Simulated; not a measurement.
# Er2B2Ni8, RPBE: a self-consistent calculation at fixed positions

Program: an electronic-structure code (development build), plane waves with its own PAW datasets. The cell is a known structure type with other elements put in, then strained and with its atoms displaced. It was generated, and needn't be a real material.

## Input

Lengths are in Å, energies in eV and positions fractional. Keys for the starting density, mixing and convergence are left out.

```yaml
crystal:
  lattice:
    - [5.058914, 0.020493, -0.051629]
    - [-2.511709, 4.28815, -0.00353]
    - [-0.071652, -0.047025, 6.909621]
  atoms:
    - { symbol: Er, position: [0.007203, 0.058201, 0.985636] }
    - { symbol: B, position: [0.290651, 0.654215, 0.528692] }
    - { symbol: B, position: [0.689004, 0.342848, 0.495738] }
    - { symbol: Ni, position: [0.465719, 0.992253, 0.313636] }
    - { symbol: Ni, position: [0.535368, 0.550768, 0.294283] }
    - { symbol: Ni, position: [0.995651, 0.486648, 0.268042] }
    - { symbol: Ni, position: [0.021713, 0.512847, 0.729814] }
    - { symbol: Ni, position: [0.473796, 0.500971, 0.718752] }
    - { symbol: Ni, position: [0.544489, 0.04466, 0.701126] }
    - { symbol: Er, position: [0.981472, 0.992893, 0.480844] }
    - { symbol: Ni, position: [0.299132, 0.641295, 0.021981] }
    - { symbol: Ni, position: [0.663971, 0.309863, 0.992555] }
kpoints:
  mp_grid: { grid: [4, 4, 3], shift: [0.5, 0.5, 0.0] }
magnetization:
  spin_polarized: false
scf:
  occupations: { method: gaussian, width: 0.1853 }
  lower_state_search: "off"
hamiltonian:
  pseudopotentials: { kind: paw }
  xc: rpbe
basis:
  ecutwfc: 420
```

## Result

- Free energy: -71269.9008 eV per cell, -5939.1584 eV per atom (its zero depends on the PAW datasets)
- Energy extrapolated to zero smearing: -71269.4523 eV per cell
- Valence electrons: 194
- k-points at the start of the run: 24
- Spin: not polarised

Electrons near each atom are the smooth valence density's integral over a sphere (radii in Å: Er 1.40, B 1.15, Ni 1.38). The spheres may overlap, only waves up to 11 Å⁻¹ are summed, and the values aren't ionic charges.

| Atom | Electrons |
|---|---|
| Er 1 | 20.13 |
| B 2 | 3.18 |
| B 3 | 3.08 |
| Ni 4 | 18.15 |
| Ni 5 | 17.96 |
| Ni 6 | 18.17 |
| Ni 7 | 18.29 |
| Ni 8 | 18.04 |
| Ni 9 | 18.20 |
| Er 10 | 20.16 |
| Ni 11 | 17.92 |
| Ni 12 | 17.79 |

Long-wave Fourier components of the smooth valence density, as its integral over the cell times exp(-iG·r), in electrons:

| h k l | d, Å | Re | Im |
|---|---|---|---|
| 0 0 1 | 6.908 | 4.93 | -0.90 |
| 1 0 0 | 4.375 | -8.84 | -0.16 |
| 1 -1 0 | 4.344 | -17.6 | 10.7 |
| 0 1 0 | 4.298 | -14.9 | -6.57 |
| 1 0 -1 | 3.738 | 3.20 | -3.00 |
| 1 -1 -1 | 3.696 | -7.12 | 5.10 |
| 0 1 -1 | 3.672 | -22.7 | -8.50 |
| 1 -1 1 | 3.660 | -10.5 | 3.98 |
| 1 0 1 | 3.655 | 1.67 | -5.20 |
| 0 1 1 | 3.627 | -4.44 | -9.95 |
| 0 0 2 | 3.454 | -13.1 | 7.28 |
| 1 0 -2 | 2.744 | 36.0 | -2.15 |
| 1 -1 -2 | 2.718 | 26.6 | -5.36 |
| 0 1 -2 | 2.710 | 39.2 | -16.0 |

This state isn't known to be the ground state.
